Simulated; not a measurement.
# Hg4I4, r2SCAN: a self-consistent calculation at fixed positions

Program: an electronic-structure code (development build), plane waves with its own PAW datasets. The cell matches entry 1011078 of the Crystallography Open Database, at 0.969 times its volume per atom.

## Input

Lengths are in Å, energies in eV and positions fractional. Keys for the starting density, mixing and convergence are left out.

```yaml
crystal:
  lattice:
    - [4.86833898, 0.0, 0.0]
    - [0.0, 4.86833898, 0.0]
    - [0.0, 0.0, 11.48809259]
  atoms:
    - { symbol: Hg, position: [0.0, 0.0, 0.116] }
    - { symbol: Hg, position: [0.5, 0.5, 0.616] }
    - { symbol: Hg, position: [0.5, 0.5, 0.384] }
    - { symbol: Hg, position: [0.0, 0.0, 0.884] }
    - { symbol: I, position: [0.0, 0.0, 0.347] }
    - { symbol: I, position: [0.5, 0.5, 0.847] }
    - { symbol: I, position: [0.5, 0.5, 0.153] }
    - { symbol: I, position: [0.0, 0.0, 0.653] }
kpoints:
  mp_grid: { grid: [4, 4, 2], shift: [0.0, 0.0, 0.5] }
magnetization:
  spin_polarized: false
scf:
  occupations: { method: cold, width: 0.0463 }
  lower_state_search: "off"
hamiltonian:
  pseudopotentials: { kind: paw }
  xc: r2scan
basis:
  ecutwfc: 500
```

## Result

- Free energy: -85425.6751 eV per cell, -10678.2094 eV per atom (its zero depends on the PAW datasets)
- Energy extrapolated to zero smearing: -85425.6751 eV per cell
- Valence electrons: 148
- k-points at the start of the run: 6
- Spin: not polarised

Electrons near each atom are the smooth valence density's integral over a sphere (radii in Å: Hg 1.40, I 1.40). The spheres may overlap, only waves up to 11 Å⁻¹ are summed, and the values aren't ionic charges.

| Atom | Electrons |
|---|---|
| Hg 1 | 18.57 |
| Hg 2 | 18.57 |
| Hg 3 | 18.57 |
| Hg 4 | 18.57 |
| I 5 | 15.12 |
| I 6 | 15.12 |
| I 7 | 15.12 |
| I 8 | 15.12 |

Long-wave Fourier components of the smooth valence density, as its integral over the cell times exp(-iG·r), in electrons:

| h k l | d, Å | Re | Im |
|---|---|---|---|
| 0 0 2 | 5.744 | -12.1 | 0.00 |
| 0 1 1 | 4.482 | 17.4 | 0.00 |
| 0 1 -1 | 4.482 | 17.4 | 0.00 |
| 1 0 1 | 4.482 | 17.4 | 0.00 |
| 1 0 -1 | 4.482 | 17.4 | 0.00 |
| 1 1 0 | 3.442 | 100 | 0.00 |
| 1 -1 0 | 3.442 | 100 | 0.00 |
| 0 1 3 | 3.010 | 10.6 | 0.00 |
| 0 1 -3 | 3.010 | 10.6 | 0.00 |
| 1 0 3 | 3.010 | 10.6 | 0.00 |
| 1 0 -3 | 3.010 | 10.6 | 0.00 |
| 1 1 2 | 2.953 | -8.09 | 0.00 |
| 1 1 -2 | 2.953 | -8.09 | 0.00 |
| 1 -1 2 | 2.953 | -8.09 | 0.00 |

This state isn't known to be the ground state.
